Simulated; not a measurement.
# Ca4Pd4In2, PBE: a self-consistent calculation at fixed positions

Program: an electronic-structure code (development build), plane waves with its own PAW datasets. The cell is a known structure type with other elements put in, then strained and with its atoms displaced. It was generated, and needn't be a real material.

## Input

Lengths are in Å, energies in eV and positions fractional. Keys for the starting density, mixing and convergence are left out.

```yaml
crystal:
  lattice:
    - [0.07226, 5.953861, 0.05172]
    - [5.125432, -2.914147, -0.013642]
    - [1.914859, -0.045643, -8.140526]
  atoms:
    - { symbol: Ca, position: [0.437139, 0.657828, 0.671508] }
    - { symbol: Ca, position: [0.766153, 0.298904, 0.84883] }
    - { symbol: Ca, position: [0.560852, 0.306812, 0.357524] }
    - { symbol: Ca, position: [0.207606, 0.667073, 0.142384] }
    - { symbol: Pd, position: [0.290135, 0.25528, 0.017061] }
    - { symbol: Pd, position: [0.003443, 0.735582, 0.49242] }
    - { symbol: Pd, position: [0.743611, 0.763323, 0.989482] }
    - { symbol: Pd, position: [0.999485, 0.279401, 0.528213] }
    - { symbol: In, position: [0.086614, 0.976657, 0.733664] }
    - { symbol: In, position: [0.844621, 0.003003, 0.260761] }
kpoints:
  mp_grid: { grid: [4, 4, 3], shift: [0.0, 0.0, 0.0] }
magnetization:
  spin_polarized: false
scf:
  occupations: { method: fermi_dirac }
  lower_state_search: "off"
hamiltonian:
  pseudopotentials: { kind: paw }
  xc: pbe
basis:
  ecutwfc: 420
```

## Result

- Free energy: -46360.7103 eV per cell, -4636.0710 eV per atom (its zero depends on the PAW datasets)
- Energy extrapolated to zero smearing: -46360.6349 eV per cell
- Valence electrons: 138
- k-points at the start of the run: 26
- Spin: not polarised

Electrons near each atom are the smooth valence density's integral over a sphere (radii in Å: Ca 1.40, Pd 1.40, In 1.40). The spheres may overlap, only waves up to 11 Å⁻¹ are summed, and the values aren't ionic charges.

| Atom | Electrons |
|---|---|
| Ca 1 | 8.40 |
| Ca 2 | 8.40 |
| Ca 3 | 8.39 |
| Ca 4 | 8.37 |
| Pd 5 | 17.16 |
| Pd 6 | 17.30 |
| Pd 7 | 17.24 |
| Pd 8 | 17.35 |
| In 9 | 11.67 |
| In 10 | 11.49 |

Long-wave Fourier components of the smooth valence density, as its integral over the cell times exp(-iG·r), in electrons:

| h k l | d, Å | Re | Im |
|---|---|---|---|
| 0 0 1 | 8.144 | -0.88 | 2.65 |
| 1 0 0 | 5.184 | 29.9 | 3.64 |
| 1 -1 0 | 5.061 | 25.6 | 0.75 |
| 0 1 0 | 5.026 | 4.21 | 0.03 |
| 0 1 1 | 4.790 | 1.98 | -0.16 |
| 1 0 1 | 4.591 | -21.9 | 3.86 |
| 1 -1 -1 | 4.570 | 21.7 | -1.74 |
| 1 0 -1 | 4.184 | -28.9 | -3.33 |
| 0 0 2 | 4.072 | 27.5 | -4.59 |
| 1 -1 1 | 4.070 | 23.7 | 2.66 |
| 0 1 -1 | 3.900 | 3.81 | 1.54 |
| 0 1 2 | 3.587 | -4.78 | 1.52 |
| 1 -1 -2 | 3.393 | -3.54 | -3.74 |
| 1 0 2 | 3.374 | -8.65 | -7.44 |

This state isn't known to be the ground state.
